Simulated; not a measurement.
# Tm2Te2, PBE: a self-consistent calculation at fixed positions

Program: an electronic-structure code (development build), plane waves with its own PAW datasets. The cell matches entry 1540816 of the Crystallography Open Database, at 0.986 times its volume per atom.

## Input

Lengths are in Å, energies in eV and positions fractional. Keys for the starting density, mixing and convergence are left out.

```yaml
crystal:
  lattice:
    - [0.0, 3.16186296, 3.16186296]
    - [6.32372592, 0.0, 6.32372592]
    - [3.16186296, 3.16186296, 0.0]
  atoms:
    - { symbol: Tm, position: [0.5, 0.25, 0.5], spin: 2.0 }
    - { symbol: Tm, position: [0.5, 0.75, 0.5], spin: 2.0 }
    - { symbol: Te, position: [0.0, 0.0, 0.0], spin: 0.0 }
    - { symbol: Te, position: [0.0, 0.5, 0.0], spin: 0.0 }
kpoints:
  mp_grid: { grid: [5, 3, 5], shift: [0.0, 0.0, 0.0] }
magnetization:
  spin_polarized: true
scf:
  occupations: { method: fermi_dirac }
hamiltonian:
  pseudopotentials: { kind: paw }
  xc: pbe
basis:
  ecutwfc: 420
```

## Result

- Free energy: -39789.4194 eV per cell, -9947.3549 eV per atom (its zero depends on the PAW datasets)
- Energy extrapolated to zero smearing: -39789.2022 eV per cell
- Valence electrons: 78
- k-points at the start of the run: 24
- Spin: collinear
- Total spin moment of the cell: about 2.3 μB

Electrons near each atom are the smooth valence density's integral over a sphere (radii in Å: Tm 1.40, Te 1.40). The spheres may overlap, only waves up to 11 Å⁻¹ are summed, and the values aren't ionic charges. The spin moments are the program's own, from other spheres that don't overlap.

| Atom | Electrons | Spin moment, μB |
|---|---|---|
| Tm 1 | 20.80 | 1.16 |
| Tm 2 | 20.80 | 1.16 |
| Te 3 | 14.34 | 0.00 |
| Te 4 | 14.34 | 0.00 |

Long-wave Fourier components of the smooth valence density, as its integral over the cell times exp(-iG·r), in electrons:

| h k l | d, Å | Re | Im |
|---|---|---|---|
| 0 0 1 | 3.651 | -12.8 | 0.00 |
| 0 2 0 | 3.651 | -12.8 | 0.00 |
| 1 0 0 | 3.651 | -12.8 | 0.00 |
| 1 2 1 | 3.651 | -12.8 | 0.00 |
| 0 2 1 | 3.162 | 52.2 | 0.00 |
| 1 0 1 | 3.162 | 52.2 | 0.00 |
| 1 2 0 | 3.162 | 52.2 | 0.00 |
| 0 2 -1 | 2.236 | 39.7 | 0.00 |
| 1 0 -1 | 2.236 | 39.6 | 0.00 |
| 1 2 2 | 2.236 | 39.6 | 0.00 |
| 1 4 1 | 2.236 | 39.6 | 0.00 |
| 1 -2 0 | 2.236 | 39.7 | 0.00 |
| 2 2 1 | 2.236 | 39.6 | 0.00 |
| 0 2 2 | 1.907 | -11.3 | 0.00 |

This state isn't known to be the ground state. An open f shell has many self-consistent states, and a run often ends in a higher one.
